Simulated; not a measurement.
# Mg2I4Ge, CAM-B3LYP: a self-consistent calculation at fixed positions

Program: an electronic-structure code (development build), plane waves with its own PAW datasets. The cell is a crystal's, with a point defect. It was generated, and needn't be a real material.

## Input

Lengths are in Å, energies in eV and positions fractional. Keys for the starting density, mixing and convergence are left out.

```yaml
crystal:
  lattice:
    - [6.618523, 3.492613, -0.182839]
    - [-2.270594, 3.604192, -0.055987]
    - [-0.105403, -0.168289, 6.875951]
  atoms:
    - { symbol: Mg, position: [0.007632, 0.991081, 0.006769] }
    - { symbol: Mg, position: [0.507119, 0.511583, 0.000371] }
    - { symbol: I, position: [0.167041, 0.506298, 0.250386] }
    - { symbol: I, position: [0.660295, 0.985746, 0.24901] }
    - { symbol: I, position: [0.339643, 0.996051, 0.740168] }
    - { symbol: I, position: [0.836274, 0.501567, 0.741455] }
    - { symbol: Ge, position: [0.005901, 0.050003, 0.532127] }
kpoints:
  mp_grid: { grid: [1, 3, 2], shift: [0, 0, 0] }
magnetization:
  spin_polarized: false
scf:
  occupations: { method: fermi_dirac }
hamiltonian:
  pseudopotentials: { kind: paw }
  xc: cam_b3lyp
basis:
  ecutwfc: 420
```

## Result

The hybrid ran on the mesh above. Its free energy and density were then corrected to a 3×4×3 mesh, by adding the change that a BLYP run showed between the two meshes.

- Free energy: -38305.4911 eV per cell, -5472.2130 eV per atom (its zero depends on the PAW datasets)
- Valence electrons: 102
- k-points at the start of the run: 4
- Spin: not polarised

Electrons near each atom are the smooth valence density's integral over a sphere (radii in Å: Mg 1.40, I 1.40, Ge 1.40). The spheres may overlap, only waves up to 11 Å⁻¹ are summed, and the values aren't ionic charges.

| Atom | Electrons |
|---|---|
| Mg 1 | 8.75 |
| Mg 2 | 8.77 |
| I 3 | 15.16 |
| I 4 | 15.16 |
| I 5 | 15.14 |
| I 6 | 15.16 |
| Ge 7 | 12.64 |

Long-wave Fourier components of the smooth valence density, as its integral over the cell times exp(-iG·r), in electrons:

| h k l | d, Å | Re | Im |
|---|---|---|---|
| 1 0 0 | 7.454 | 12.0 | -0.67 |
| 0 0 1 | 6.867 | 3.80 | 2.13 |
| 1 0 -1 | 5.186 | -11.4 | -1.74 |
| 1 0 1 | 4.926 | -11.9 | 2.87 |
| 0 1 0 | 4.246 | 10.8 | -0.33 |
| 1 -1 0 | 3.819 | 1.08 | 3.01 |
| 2 0 0 | 3.727 | 4.18 | -2.01 |
| 0 1 -1 | 3.660 | -11.7 | 2.43 |
| 1 1 0 | 3.572 | 0.42 | -4.76 |
| 0 1 1 | 3.565 | -7.99 | 5.88 |
| 0 0 2 | 3.434 | -20.7 | -7.37 |
| 2 0 -1 | 3.349 | 44.4 | -3.97 |
| 1 -1 1 | 3.338 | 42.8 | -1.26 |
| 1 -1 -1 | 3.337 | -31.6 | -3.01 |

This state isn't known to be the ground state.
